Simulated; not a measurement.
# C4Cs2PtH4Cl2F2, a composed functional: a self-consistent calculation at fixed positions

Program: an electronic-structure code (development build), plane waves with its own PAW datasets. The cell is a stack of two films. It was generated, and needn't be a real material.

## Input

Lengths are in Å, energies in eV and positions fractional. Keys for the starting density, mixing and convergence are left out.

```yaml
crystal:
  lattice:
    - [7.10218, 0.012785, 0.008919]
    - [-1.794712, -5.7263, -0.050723]
    - [0.008766, 0.059569, 7.000234]
  atoms:
    - { symbol: C, position: [0.131335, 0.907519, 0.057978] }
    - { symbol: C, position: [0.724923, 0.706776, 0.428722] }
    - { symbol: Cs, position: [0.231567, 0.453596, 0.275253] }
    - { symbol: Cs, position: [0.63273, 0.157861, 0.209734] }
    - { symbol: Pt, position: [0.927327, 0.801948, 0.242799] }
    - { symbol: C, position: [0.518367, 0.976619, 0.671651] }
    - { symbol: C, position: [0.153957, 0.361517, 0.764434] }
    - { symbol: H, position: [0.456935, 0.837098, 0.584789] }
    - { symbol: H, position: [0.161431, 0.283365, 0.621134] }
    - { symbol: H, position: [0.573737, 0.110126, 0.585961] }
    - { symbol: H, position: [0.105939, 0.243121, 0.879183] }
    - { symbol: Cl, position: [0.726401, 0.930176, 0.811341] }
    - { symbol: Cl, position: [0.975843, 0.516104, 0.742125] }
    - { symbol: F, position: [0.369953, 0.002654, 0.790614] }
    - { symbol: F, position: [0.343416, 0.486631, 0.800917] }
kpoints:
  mp_grid: { grid: [3, 3, 3], shift: [0.0, 0.0, 0.5] }
magnetization:
  spin_polarized: false
scf:
  occupations: { method: fermi_dirac }
  lower_state_search: "off"
hamiltonian:
  pseudopotentials: { kind: paw }
  xc: { exchange: r2scan, correlation: pbe }
basis:
  ecutwfc: 500
```

## Result

- Free energy: -28755.3139 eV per cell, -1917.0209 eV per atom (its zero depends on the PAW datasets)
- Energy extrapolated to zero smearing: -28755.2416 eV per cell
- Valence electrons: 84
- k-points at the start of the run: 14
- Spin: not polarised

Electrons near each atom are the smooth valence density's integral over a sphere (radii in Å: C 1.06, Cs 1.40, Pt 1.40, H 0.66, Cl 1.28, F 0.96). The spheres may overlap, only waves up to 11 Å⁻¹ are summed, and the values aren't ionic charges.

| Atom | Electrons |
|---|---|
| C 1 | 3.42 |
| C 2 | 3.44 |
| Cs 3 | 6.70 |
| Cs 4 | 6.71 |
| Pt 5 | 17.28 |
| C 6 | 4.80 |
| C 7 | 4.82 |
| H 8 | 1.00 |
| H 9 | 0.89 |
| H 10 | 1.04 |
| H 11 | 0.92 |
| Cl 12 | 6.29 |
| Cl 13 | 6.36 |
| F 14 | 6.84 |
| F 15 | 6.89 |

Long-wave Fourier components of the smooth valence density, as its integral over the cell times exp(-iG·r), in electrons:

| h k l | d, Å | Re | Im |
|---|---|---|---|
| 0 0 1 | 7.000 | 4.45 | 0.34 |
| 1 0 0 | 6.773 | 7.65 | -0.62 |
| 0 1 0 | 5.722 | 6.04 | 11.9 |
| 1 -1 0 | 5.212 | 3.18 | 0.10 |
| 1 0 -1 | 4.874 | -9.97 | 10.4 |
| 1 0 1 | 4.861 | 14.6 | -19.0 |
| 0 1 -1 | 4.468 | -6.40 | 1.11 |
| 0 1 1 | 4.394 | 14.8 | -3.85 |
| 1 -1 1 | 4.207 | -14.5 | -14.9 |
| 1 -1 -1 | 4.154 | 14.8 | 10.7 |
| 1 1 0 | 3.839 | -17.5 | 23.1 |
| 0 0 2 | 3.500 | -35.7 | 4.33 |
| 2 -1 0 | 3.397 | 16.9 | -7.41 |
| 2 0 0 | 3.387 | 0.66 | 8.10 |

This state isn't known to be the ground state.
